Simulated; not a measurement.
# Au2P2Pt2, PBE: a self-consistent calculation at fixed positions

Program: an electronic-structure code (development build), plane waves with its own PAW datasets. The cell is a known structure type with other elements put in, then strained and with its atoms displaced. It was generated, and needn't be a real material.

## Input

Lengths are in Å, energies in eV and positions fractional. Keys for the starting density, mixing and convergence are left out.

```yaml
crystal:
  lattice:
    - [2.007748, 3.4616, -0.007243]
    - [-1.846423, 3.368459, 0.110459]
    - [-0.215774, 0.109245, 6.808238]
  atoms:
    - { symbol: Au, position: [0.332246, 0.342182, 0.763614] }
    - { symbol: Au, position: [0.730512, 0.647402, 0.224676] }
    - { symbol: P, position: [0.335639, 0.31205, 0.261282] }
    - { symbol: P, position: [0.675386, 0.66728, 0.73865] }
    - { symbol: Pt, position: [0.969242, 0.980762, 0.994873] }
    - { symbol: Pt, position: [0.048944, 0.954931, 0.510909] }
kpoints:
  mp_grid: { grid: [5, 6, 3], shift: [0.0, 0.5, 0.5] }
magnetization:
  spin_polarized: false
scf:
  occupations: { method: fermi_dirac }
  lower_state_search: "off"
hamiltonian:
  pseudopotentials: { kind: paw }
  xc: pbe
basis:
  ecutwfc: 420
```

## Result

- Free energy: -52851.5901 eV per cell, -8808.5984 eV per atom (its zero depends on the PAW datasets)
- Energy extrapolated to zero smearing: -52851.5433 eV per cell
- Valence electrons: 84
- k-points at the start of the run: 45
- Spin: not polarised

Electrons near each atom are the smooth valence density's integral over a sphere (radii in Å: Au 1.40, P 1.39, Pt 1.40). The spheres may overlap, only waves up to 11 Å⁻¹ are summed, and the values aren't ionic charges.

| Atom | Electrons |
|---|---|
| Au 1 | 18.52 |
| Au 2 | 18.54 |
| P 3 | 5.41 |
| P 4 | 5.29 |
| Pt 5 | 17.15 |
| Pt 6 | 17.03 |

Long-wave Fourier components of the smooth valence density, as its integral over the cell times exp(-iG·r), in electrons:

| h k l | d, Å | Re | Im |
|---|---|---|---|
| 0 0 1 | 6.796 | 3.62 | 1.78 |
| 1 0 0 | 3.422 | 13.3 | 0.32 |
| 1 1 0 | 3.411 | 5.85 | 5.92 |
| 0 0 2 | 3.398 | -5.12 | -2.72 |
| 0 1 0 | 3.281 | 6.71 | 4.12 |
| 1 0 -1 | 3.107 | -19.3 | 9.85 |
| 1 1 1 | 3.090 | -18.1 | 7.62 |
| 0 1 1 | 3.039 | 14.5 | 0.35 |
| 1 0 1 | 3.009 | 18.4 | 3.19 |
| 1 1 -1 | 3.008 | 13.4 | -0.90 |
| 0 1 -1 | 2.877 | -16.3 | -2.44 |
| 1 0 -2 | 2.461 | 19.3 | -0.74 |
| 1 1 2 | 2.448 | 24.8 | 1.17 |
| 0 1 2 | 2.448 | 32.3 | 4.46 |

This state isn't known to be the ground state.
